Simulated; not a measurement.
# Ba3MgTa2O9, r2SCAN: a self-consistent calculation at fixed positions

Program: an electronic-structure code (development build), plane waves with its own PAW datasets. The cell is strained, with displaced atoms. It was generated, and needn't be a real material.

## Input

Lengths are in Å, energies in eV and positions fractional. Keys for the starting density, mixing and convergence are left out.

```yaml
crystal:
  lattice:
    - [5.609446, -0.040404, -0.063682]
    - [-2.839709, 4.918323, 0.02968]
    - [-0.07824, -0.003066, 7.350036]
  atoms:
    - { symbol: Ba, position: [0.336846, 0.688681, 0.661273] }
    - { symbol: Ba, position: [0.699227, 0.364005, 0.334309] }
    - { symbol: Ba, position: [0.009449, 0.002491, 0.003925] }
    - { symbol: Mg, position: [0.999801, 0.990187, 0.542144] }
    - { symbol: Ta, position: [0.355105, 0.667632, 0.172136] }
    - { symbol: Ta, position: [0.66269, 0.348145, 0.828754] }
    - { symbol: O, position: [0.462029, 0.97498, 0.988838] }
    - { symbol: O, position: [0.016464, 0.50592, 0.993219] }
    - { symbol: O, position: [0.525232, 0.52837, 0.001958] }
    - { symbol: O, position: [0.180755, 0.366381, 0.338407] }
    - { symbol: O, position: [0.690763, 0.847147, 0.348065] }
    - { symbol: O, position: [0.166013, 0.820079, 0.33141] }
    - { symbol: O, position: [0.359721, 0.18505, 0.66937] }
    - { symbol: O, position: [0.840372, 0.669413, 0.689497] }
    - { symbol: O, position: [0.851221, 0.168114, 0.657341] }
kpoints:
  mp_grid: { grid: [4, 4, 3], shift: [0.0, 0.5, 0.5] }
magnetization:
  spin_polarized: false
scf:
  occupations: { method: fermi_dirac }
  lower_state_search: "off"
hamiltonian:
  pseudopotentials: { kind: paw }
  xc: r2scan
total_charge: 1
basis:
  ecutwfc: 500
```

## Result

- Free energy: -44859.4105 eV per cell, -2990.6274 eV per atom (its zero depends on the PAW datasets)
- Energy extrapolated to zero smearing: -44859.3049 eV per cell
- Valence electrons: 119
- k-points at the start of the run: 24
- Spin: not polarised

Electrons near each atom are the smooth valence density's integral over a sphere (radii in Å: Ba 1.40, Mg 1.40, Ta 1.40, O 0.95). The spheres may overlap, only waves up to 11 Å⁻¹ are summed, and the values aren't ionic charges.

| Atom | Electrons |
|---|---|
| Ba 1 | 7.40 |
| Ba 2 | 7.38 |
| Ba 3 | 7.39 |
| Mg 4 | 10.17 |
| Ta 5 | 11.68 |
| Ta 6 | 11.78 |
| O 7 | 5.76 |
| O 8 | 5.76 |
| O 9 | 5.81 |
| O 10 | 5.70 |
| O 11 | 5.66 |
| O 12 | 5.65 |
| O 13 | 5.81 |
| O 14 | 5.83 |
| O 15 | 5.68 |

Long-wave Fourier components of the smooth valence density, as its integral over the cell times exp(-iG·r), in electrons:

| h k l | d, Å | Re | Im |
|---|---|---|---|
| 0 0 1 | 7.349 | 1.31 | 3.24 |
| 0 1 0 | 4.898 | -3.33 | 4.42 |
| 1 -1 0 | 4.897 | -0.18 | -0.63 |
| 1 0 0 | 4.837 | -0.64 | 0.05 |
| 1 -1 -1 | 4.111 | -24.3 | -3.31 |
| 0 1 -1 | 4.078 | -24.2 | -1.67 |
| 1 0 -1 | 4.077 | -0.11 | -2.63 |
| 0 1 1 | 4.074 | 1.28 | 4.47 |
| 1 -1 1 | 4.041 | 4.55 | 0.60 |
| 1 0 1 | 4.005 | -23.9 | 0.11 |
| 0 0 2 | 3.674 | -1.54 | -2.03 |
| 1 -1 -2 | 2.966 | -0.77 | 6.35 |
| 1 0 -2 | 2.954 | 15.3 | 1.04 |
| 0 1 -2 | 2.941 | 4.04 | 5.94 |

This state isn't known to be the ground state.
